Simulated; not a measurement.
# CdRb2Se2O6, LDA: a self-consistent calculation at fixed positions

Program: an electronic-structure code (development build), plane waves with its own PAW datasets. The cell is strained, with displaced atoms. It was generated, and needn't be a real material.

## Input

Lengths are in Å, energies in eV and positions fractional. Keys for the starting density, mixing and convergence are left out.

```yaml
crystal:
  lattice:
    - [5.756967, 0.018864, 0.108771]
    - [-2.862147, 4.95044, -0.117701]
    - [-2.749024, 1.560503, 6.533106]
  atoms:
    - { symbol: Cd, position: [0.997575, 0.992784, 0.004073] }
    - { symbol: Rb, position: [0.81482, 0.189035, 0.417013] }
    - { symbol: Rb, position: [0.200212, 0.806876, 0.586782] }
    - { symbol: Se, position: [0.622426, 0.360089, 0.884525] }
    - { symbol: Se, position: [0.381779, 0.640029, 0.127802] }
    - { symbol: O, position: [0.759379, 0.250935, 0.777665] }
    - { symbol: O, position: [0.734907, 0.692888, 0.767834] }
    - { symbol: O, position: [0.283336, 0.25238, 0.776901] }
    - { symbol: O, position: [0.277155, 0.749494, 0.2326] }
    - { symbol: O, position: [0.715809, 0.74346, 0.222449] }
    - { symbol: O, position: [0.266959, 0.29382, 0.232117] }
kpoints:
  mp_grid: { grid: [4, 4, 3], shift: [0.5, 0.0, 0.5] }
magnetization:
  spin_polarized: false
scf:
  occupations: { method: methfessel_paxton, width: 0.0466 }
  lower_state_search: "off"
hamiltonian:
  pseudopotentials: { kind: paw }
  xc: lda
total_charge: -2
basis:
  ecutwfc: 420
```

## Result

- Free energy: -28536.0419 eV per cell, -2594.1856 eV per atom (its zero depends on the PAW datasets)
- Energy extrapolated to zero smearing: -28536.0417 eV per cell
- Valence electrons: 108
- k-points at the start of the run: 24
- Spin: not polarised

Electrons near each atom are the smooth valence density's integral over a sphere (radii in Å: Cd 1.40, Rb 1.40, Se 1.40, O 0.95). The spheres may overlap, only waves up to 11 Å⁻¹ are summed, and the values aren't ionic charges.

| Atom | Electrons |
|---|---|
| Cd 1 | 18.88 |
| Rb 2 | 7.51 |
| Rb 3 | 7.50 |
| Se 4 | 17.20 |
| Se 5 | 17.86 |
| O 6 | 5.76 |
| O 7 | 5.79 |
| O 8 | 5.77 |
| O 9 | 5.97 |
| O 10 | 5.83 |
| O 11 | 5.75 |

Long-wave Fourier components of the smooth valence density, as its integral over the cell times exp(-iG·r), in electrons:

| h k l | d, Å | Re | Im |
|---|---|---|---|
| 0 0 1 | 6.604 | 31.2 | -1.13 |
| 1 0 0 | 4.864 | -1.97 | 0.39 |
| 0 1 0 | 4.839 | 0.77 | 0.66 |
| 1 -1 -1 | 4.762 | -2.34 | -0.53 |
| 1 -1 0 | 4.519 | 16.1 | 0.63 |
| 1 0 -1 | 4.423 | 15.9 | 0.04 |
| 0 1 1 | 4.389 | 19.3 | -0.38 |
| 1 0 1 | 3.552 | -17.1 | 2.49 |
| 0 1 -1 | 3.550 | -17.1 | 0.18 |
| 1 -1 -2 | 3.428 | -16.2 | -1.11 |
| 0 0 2 | 3.302 | -7.30 | -0.39 |
| 1 -1 1 | 3.167 | 41.9 | -2.23 |
| 1 0 -2 | 3.074 | 40.7 | 1.45 |
| 0 1 2 | 3.057 | 44.4 | -1.44 |

This state isn't known to be the ground state.
